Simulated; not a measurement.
# Ti2In2Au3, PBE +U: a self-consistent calculation at fixed positions

Program: an electronic-structure code (development build), plane waves with its own PAW datasets. The cell is a crystal's, with a point defect. It was generated, and needn't be a real material.

## Input

Lengths are in Å, energies in eV and positions fractional. Keys for the starting density, mixing and convergence are left out.

```yaml
crystal:
  lattice:
    - [-6.545018, 3.224351, 3.284499]
    - [3.200839, -0.057556, 3.198714]
    - [3.223153, 3.205509, -0.07987]
  atoms:
    - { symbol: Ti, position: [0.23003, 0.786414, 0.701372] }
    - { symbol: Ti, position: [0.730827, 0.195314, 0.224663] }
    - { symbol: In, position: [0.026458, 0.030994, 0.010093] }
    - { symbol: In, position: [0.511218, 0.452417, 0.609781] }
    - { symbol: Au, position: [0.151565, 0.387976, 0.371267] }
    - { symbol: Au, position: [0.42154, 0.13282, 0.166237] }
    - { symbol: Au, position: [0.847535, 0.57826, 0.588972] }
kpoints:
  mp_grid: { grid: [3, 5, 5], shift: [0.0, 0.0, 0.0] }
magnetization:
  spin_polarized: false
scf:
  occupations: { method: gaussian, width: 0.0203 }
  lower_state_search: "off"
hamiltonian:
  pseudopotentials: { kind: paw }
  xc: pbe
  hubbard:
    projectors: all-electron-ortho-atomic
    sites: [{ species: Ti, l: d, u: 4.96, j: 0.59 }]
basis:
  ecutwfc: 420
```

## Result

- Free energy: -55634.5459 eV per cell, -7947.7923 eV per atom (its zero depends on the PAW datasets)
- Energy extrapolated to zero smearing: -55634.5453 eV per cell
- Valence electrons: 107
- k-points at the start of the run: 38
- Spin: not polarised

Electrons near each atom are the smooth valence density's integral over a sphere (radii in Å: Ti 1.40, In 1.40, Au 1.40). The spheres may overlap, only waves up to 11 Å⁻¹ are summed, and the values aren't ionic charges.

| Atom | Electrons |
|---|---|
| Ti 1 | 10.79 |
| Ti 2 | 10.84 |
| In 3 | 11.66 |
| In 4 | 11.82 |
| Au 5 | 18.10 |
| Au 6 | 18.18 |
| Au 7 | 18.02 |

Eigenvalues of the Hubbard occupation matrices (for one spin):

- Ti 1 3d: 0.10 0.14 0.16 0.44 0.57
- Ti 2 3d: 0.13 0.16 0.26 0.33 0.48

Long-wave Fourier components of the smooth valence density, as its integral over the cell times exp(-iG·r), in electrons:

| h k l | d, Å | Re | Im |
|---|---|---|---|
| 1 0 0 | 7.505 | 4.70 | -9.30 |
| 0 0 1 | 3.913 | -13.8 | -9.93 |
| 0 1 0 | 3.907 | -8.61 | -17.1 |
| 1 -1 -1 | 3.859 | -9.99 | -7.21 |
| 1 0 -1 | 3.782 | 0.94 | -7.89 |
| 2 0 0 | 3.752 | -0.52 | 3.08 |
| 1 -1 0 | 3.748 | -2.56 | -17.4 |
| 0 1 1 | 3.660 | 4.57 | -21.4 |
| 2 -1 -1 | 3.241 | -5.61 | 9.82 |
| 1 1 0 | 3.239 | -5.17 | 3.28 |
| 1 0 1 | 3.224 | -6.55 | 1.48 |
| 2 0 -1 | 3.015 | 16.6 | 2.18 |
| 2 -1 0 | 2.983 | 12.4 | 10.9 |
| 1 1 1 | 2.915 | 21.7 | 17.7 |

A later search on this cell and these settings reached a lower state, so the state above isn't the ground state.
